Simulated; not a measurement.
# Tb6Se8, a composed functional: a self-consistent calculation at fixed positions

Program: an electronic-structure code (development build), plane waves with its own PAW datasets. The cell is a slab in vacuum. It was generated, and needn't be a real material.

## Input

Lengths are in Å, energies in eV and positions fractional. Keys for the starting density, mixing and convergence are left out.

```yaml
crystal:
  lattice:
    - [7.27722, 0.0, 0.0]
    - [-2.412924, 6.861531, 0.0]
    - [0.0, 0.0, 22.52209458]
  atoms:
    - { symbol: Tb, position: [0.071997, 0.970485, 0.50834371] }
    - { symbol: Tb, position: [0.492096, 0.276927, 0.43040542] }
    - { symbol: Tb, position: [0.727326, 0.31341, 0.58075464] }
    - { symbol: Tb, position: [0.523717, 0.787547, 0.55270447] }
    - { symbol: Tb, position: [0.113813, 0.455336, 0.46319894] }
    - { symbol: Tb, position: [0.759064, 0.852209, 0.37740717] }
    - { symbol: Se, position: [0.093498, 0.12429, 0.39543222] }
    - { symbol: Se, position: [0.753603, 0.571351, 0.48097574] }
    - { symbol: Se, position: [0.88926, 0.043609, 0.61786199] }
    - { symbol: Se, position: [0.162933, 0.60516, 0.57945541] }
    - { symbol: Se, position: [0.812964, 0.13831, 0.49165629] }
    - { symbol: Se, position: [0.328699, 0.37516, 0.53973529] }
    - { symbol: Se, position: [0.338788, 0.878583, 0.43594795] }
    - { symbol: Se, position: [0.402406, 0.04175, 0.62259283] }
kpoints:
  mp_grid: { grid: [3, 3, 1], shift: [0.5, 0.5, 0.0] }
magnetization:
  spin_polarized: false
scf:
  occupations: { method: fermi_dirac }
  lower_state_search: "off"
hamiltonian:
  pseudopotentials: { kind: paw }
  xc:
    exchange: { pbe: { weight: 1.0, kappa: 0.498, mu: 0.217 } }
    correlation: lda
efield:
  axis: 3
  dipole_correction: true
  amplitude: 0.033
basis:
  ecutwfc: 420
```

## Result

- Free energy: -104003.8838 eV per cell, -7428.8488 eV per atom (its zero depends on the PAW datasets)
- Energy extrapolated to zero smearing: -104002.3366 eV per cell
- Valence electrons: 242
- k-points at the start of the run: 5
- Spin: not polarised

Electrons near each atom are the smooth valence density's integral over a sphere (radii in Å: Tb 1.40, Se 1.40). The spheres may overlap, only waves up to 11 Å⁻¹ are summed, and the values aren't ionic charges.

| Atom | Electrons |
|---|---|
| Tb 1 | 17.01 |
| Tb 2 | 17.02 |
| Tb 3 | 17.05 |
| Tb 4 | 16.98 |
| Tb 5 | 17.11 |
| Tb 6 | 16.91 |
| Se 7 | 15.29 |
| Se 8 | 15.27 |
| Se 9 | 15.00 |
| Se 10 | 15.16 |
| Se 11 | 15.43 |
| Se 12 | 15.30 |
| Se 13 | 15.18 |
| Se 14 | 15.00 |

Long-wave Fourier components of the smooth valence density, as its integral over the cell times exp(-iG·r), in electrons:

| h k l | d, Å | Re | Im |
|---|---|---|---|
| 0 0 1 | 22.522 | -213 | 5.66 |
| 0 0 2 | 11.261 | 139 | -8.27 |
| 0 0 3 | 7.507 | -54.5 | 6.39 |
| 1 0 0 | 6.865 | 3.58 | -0.63 |
| 0 1 0 | 6.862 | 29.2 | -18.3 |
| 1 0 1 | 6.567 | -1.93 | -3.28 |
| 1 0 -1 | 6.567 | -4.91 | 8.42 |
| 0 1 1 | 6.564 | -13.8 | 15.4 |
| 0 1 -1 | 6.564 | -23.0 | 17.5 |
| 1 -1 0 | 5.937 | 4.65 | 14.0 |
| 1 0 2 | 5.862 | 3.37 | 2.29 |
| 1 0 -2 | 5.862 | 3.55 | -15.3 |
| 0 1 2 | 5.859 | -10.9 | -7.56 |
| 0 1 -2 | 5.859 | -2.77 | -15.3 |

This state isn't known to be the ground state.
